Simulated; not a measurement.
# F6TlCs3, PBE: a self-consistent calculation at fixed positions

Program: an electronic-structure code (development build), plane waves with its own PAW datasets. The cell is strained, with displaced atoms. It was generated, and needn't be a real material.

## Input

Lengths are in Å, energies in eV and positions fractional. Keys for the starting density, mixing and convergence are left out.

```yaml
crystal:
  lattice:
    - [-0.171355, 6.71894, -0.216552]
    - [6.787956, -0.171355, -0.062833]
    - [3.352903, 3.427516, -5.036836]
  atoms:
    - { symbol: F, position: [0.004636, 0.303322, 0.979785] }
    - { symbol: F, position: [0.281784, 0.976109, 0.000283] }
    - { symbol: F, position: [0.998873, 0.755823, 0.993412] }
    - { symbol: F, position: [0.702672, 0.001811, 0.016894] }
    - { symbol: Tl, position: [0.034676, 0.023468, 0.988628] }
    - { symbol: F, position: [0.196006, 0.176631, 0.600647] }
    - { symbol: F, position: [0.80656, 0.787368, 0.416395] }
    - { symbol: Cs, position: [0.496536, 0.498324, 0.999609] }
    - { symbol: Cs, position: [0.709264, 0.207208, 0.538405] }
    - { symbol: Cs, position: [0.281069, 0.750047, 0.47348] }
kpoints:
  mp_grid: { grid: [4, 3, 4], shift: [0.0, 0.5, 0.0] }
magnetization:
  spin_polarized: false
scf:
  occupations: { method: fermi_dirac }
  lower_state_search: "off"
hamiltonian:
  pseudopotentials: { kind: paw }
  xc: pbe
basis:
  ecutwfc: 420
```

## Result

- Free energy: -33307.4308 eV per cell, -3330.7431 eV per atom (its zero depends on the PAW datasets)
- Energy extrapolated to zero smearing: -33307.4308 eV per cell
- Valence electrons: 82
- k-points at the start of the run: 26
- Spin: not polarised

Electrons near each atom are the smooth valence density's integral over a sphere (radii in Å: F 0.96, Tl 1.40, Cs 1.40). The spheres may overlap, only waves up to 11 Å⁻¹ are summed, and the values aren't ionic charges.

| Atom | Electrons |
|---|---|
| F 1 | 6.79 |
| F 2 | 6.94 |
| F 3 | 6.86 |
| F 4 | 6.74 |
| Tl 5 | 13.00 |
| F 6 | 6.77 |
| F 7 | 6.72 |
| Cs 8 | 6.69 |
| Cs 9 | 6.72 |
| Cs 10 | 6.73 |

Long-wave Fourier components of the smooth valence density, as its integral over the cell times exp(-iG·r), in electrons:

| h k l | d, Å | Re | Im |
|---|---|---|---|
| 1 0 1 | 5.702 | 18.1 | -0.76 |
| 0 1 1 | 5.627 | 19.9 | -0.28 |
| 0 1 0 | 5.518 | 21.5 | 0.52 |
| 1 0 0 | 5.370 | 15.7 | -2.66 |
| 1 -1 0 | 4.894 | 11.1 | -1.18 |
| 0 0 1 | 4.889 | 19.3 | 2.09 |
| 1 1 1 | 4.648 | 13.5 | -3.10 |
| 1 -1 1 | 3.515 | 4.45 | 0.45 |
| 1 1 2 | 3.472 | 6.80 | -0.80 |
| 1 -1 -1 | 3.405 | 3.25 | -1.05 |
| 0 2 1 | 3.390 | 30.8 | 6.25 |
| 2 0 1 | 3.351 | 30.8 | -2.94 |
| 1 1 0 | 3.274 | 4.27 | -2.19 |
| 1 0 2 | 3.008 | 6.28 | 2.10 |

This state isn't known to be the ground state.
